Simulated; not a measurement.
# S4GeHgFe2, r2SCAN +U: a self-consistent calculation at fixed positions

Program: an electronic-structure code (development build), plane waves with its own PAW datasets. The cell is a known structure type with other elements put in, at an estimated volume. It was generated, and needn't be a real material.

## Input

Lengths are in Å, energies in eV and positions fractional. Keys for the starting density, mixing and convergence are left out.

```yaml
crystal:
  lattice:
    - [0.0, 5.49730484, 0.0]
    - [5.49730484, 0.0, 0.0]
    - [2.74865192, 2.74865192, -5.28076034]
  atoms:
    - { symbol: S, position: [0.4, 0.4, 0.7358] }
    - { symbol: S, position: [0.6, 0.1358, 0.2642] }
    - { symbol: S, position: [0.8642, 0.8642, 0.7358] }
    - { symbol: S, position: [0.1358, 0.6, 0.2642] }
    - { symbol: Ge, position: [0.5, 0.5, 0.0] }
    - { symbol: Hg, position: [0.0, 0.0, 0.0] }
    - { symbol: Fe, position: [0.75, 0.25, 0.5], spin: 4.0 }
    - { symbol: Fe, position: [0.25, 0.75, 0.5], spin: -4.0 }
kpoints:
  mp_grid: { grid: [4, 4, 4], shift: [0.0, 0.0, 0.0] }
magnetization:
  spin_polarized: true
scf:
  occupations: { method: fermi_dirac }
hamiltonian:
  pseudopotentials: { kind: paw }
  xc: r2scan
  hubbard:
    projectors: all-electron-ortho-atomic
    sites: [{ species: Fe, l: d, u: 4.06, j: 0.97 }]
basis:
  ecutwfc: 500
```

## Result

- Free energy: -30726.5129 eV per cell, -3840.8141 eV per atom (its zero depends on the PAW datasets)
- Energy extrapolated to zero smearing: -30726.5101 eV per cell
- Valence electrons: 90
- k-points at the start of the run: 14
- Spin: collinear
- Total spin moment of the cell: about 0.0 μB

Electrons near each atom are the smooth valence density's integral over a sphere (radii in Å: S 1.32, Ge 1.40, Hg 1.40, Fe 1.40). The spheres may overlap, only waves up to 11 Å⁻¹ are summed, and the values aren't ionic charges. The spin moments are the program's own, from other spheres that don't overlap.

| Atom | Electrons | Spin moment, μB |
|---|---|---|
| S 1 | 5.52 | 0.00 |
| S 2 | 5.52 | 0.00 |
| S 3 | 5.52 | 0.00 |
| S 4 | 5.52 | 0.00 |
| Ge 5 | 13.22 | 0.00 |
| Hg 6 | 18.69 | 0.00 |
| Fe 7 | 15.71 | 2.60 |
| Fe 8 | 15.71 | -2.60 |

Long-wave Fourier components of the smooth valence density, as its integral over the cell times exp(-iG·r), in electrons:

| h k l | d, Å | Re | Im |
|---|---|---|---|
| 0 0 1 | 5.281 | -1.06 | 0.00 |
| 0 1 0 | 4.876 | 3.35 | 0.00 |
| 0 1 1 | 4.876 | 3.35 | 0.00 |
| 1 0 0 | 4.876 | 3.35 | 0.00 |
| 1 0 1 | 4.876 | 3.35 | 0.00 |
| 1 1 1 | 3.887 | -0.10 | 0.00 |
| 1 -1 0 | 3.887 | -0.10 | 0.00 |
| 1 1 0 | 3.131 | 46.2 | 11.1 |
| 1 1 2 | 3.131 | 46.2 | -11.1 |
| 1 -1 1 | 3.131 | 46.2 | 11.1 |
| 1 -1 -1 | 3.131 | 46.2 | -11.1 |
| 0 1 2 | 2.965 | 3.86 | 0.00 |
| 0 1 -1 | 2.965 | 3.86 | 0.00 |
| 1 0 2 | 2.965 | 3.86 | 0.00 |

This state isn't known to be the ground state.
